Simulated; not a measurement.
# Rh4Si4La3Tb, r2SCAN: a self-consistent calculation at fixed positions

Program: an electronic-structure code (development build), plane waves with its own PAW datasets. The cell is a crystal's, with a point defect. It was generated, and needn't be a real material.

## Input

Lengths are in Å, energies in eV and positions fractional. Keys for the starting density, mixing and convergence are left out.

```yaml
crystal:
  lattice:
    - [6.588698, 0.210433, -0.210921]
    - [0.123534, 4.075322, 0.077763]
    - [-0.240925, 0.151308, 7.935204]
  atoms:
    - { symbol: Rh, position: [0.131687, 0.287775, 0.500721] }
    - { symbol: Rh, position: [0.362845, 0.786471, 0.054167] }
    - { symbol: Rh, position: [0.658684, 0.246136, 0.950567] }
    - { symbol: Rh, position: [0.857682, 0.751483, 0.423403] }
    - { symbol: Si, position: [0.770148, 0.207319, 0.648933] }
    - { symbol: Si, position: [0.733713, 0.767108, 0.134643] }
    - { symbol: Si, position: [0.284923, 0.282987, 0.879147] }
    - { symbol: Si, position: [0.193505, 0.730862, 0.4027] }
    - { symbol: La, position: [0.033122, 0.257365, 0.141215] }
    - { symbol: La, position: [0.523623, 0.773736, 0.686713] }
    - { symbol: La, position: [0.529176, 0.237449, 0.338076] }
    - { symbol: Tb, position: [0.979273, 0.778818, 0.823216] }
kpoints:
  mp_grid: { grid: [3, 5, 3], shift: [0.5, 0.5, 0.0] }
magnetization:
  spin_polarized: false
scf:
  occupations: { method: fermi_dirac, width: 0.068 }
  lower_state_search: standard
hamiltonian:
  pseudopotentials: { kind: paw }
  xc: r2scan
basis:
  ecutwfc: 500
```

## Result

- Free energy: -56967.7992 eV per cell, -4747.3166 eV per atom (its zero depends on the PAW datasets)
- Energy extrapolated to zero smearing: -56967.7350 eV per cell
- Valence electrons: 136
- k-points at the start of the run: 23
- Spin: not polarised

Electrons near each atom are the smooth valence density's integral over a sphere (radii in Å: Rh 1.40, Si 1.40, La 1.40, Tb 1.40). The spheres may overlap, only waves up to 11 Å⁻¹ are summed, and the values aren't ionic charges.

| Atom | Electrons |
|---|---|
| Rh 1 | 16.73 |
| Rh 2 | 16.45 |
| Rh 3 | 16.56 |
| Rh 4 | 16.66 |
| Si 5 | 3.88 |
| Si 6 | 3.84 |
| Si 7 | 3.64 |
| Si 8 | 4.47 |
| La 9 | 8.56 |
| La 10 | 8.57 |
| La 11 | 8.45 |
| Tb 12 | 17.09 |

Long-wave Fourier components of the smooth valence density, as its integral over the cell times exp(-iG·r), in electrons:

| h k l | d, Å | Re | Im |
|---|---|---|---|
| 0 0 1 | 7.918 | 5.17 | 1.89 |
| 1 0 0 | 6.569 | 10.2 | 5.43 |
| 1 0 -1 | 5.223 | -12.4 | -2.73 |
| 1 0 1 | 4.904 | -21.9 | 4.66 |
| 0 1 0 | 4.067 | 4.11 | 7.68 |
| 0 0 2 | 3.959 | 24.4 | 16.1 |
| 0 1 1 | 3.680 | -1.07 | 5.31 |
| 1 1 0 | 3.561 | -4.56 | 8.86 |
| 0 1 -1 | 3.559 | 12.6 | 1.48 |
| 1 0 -2 | 3.491 | 14.1 | -17.5 |
| 1 -1 0 | 3.363 | -1.20 | -4.67 |
| 1 0 2 | 3.299 | -17.7 | 6.51 |
| 2 0 0 | 3.285 | 9.82 | -1.33 |
| 1 1 1 | 3.249 | 21.1 | 3.24 |

This state isn't known to be the ground state.
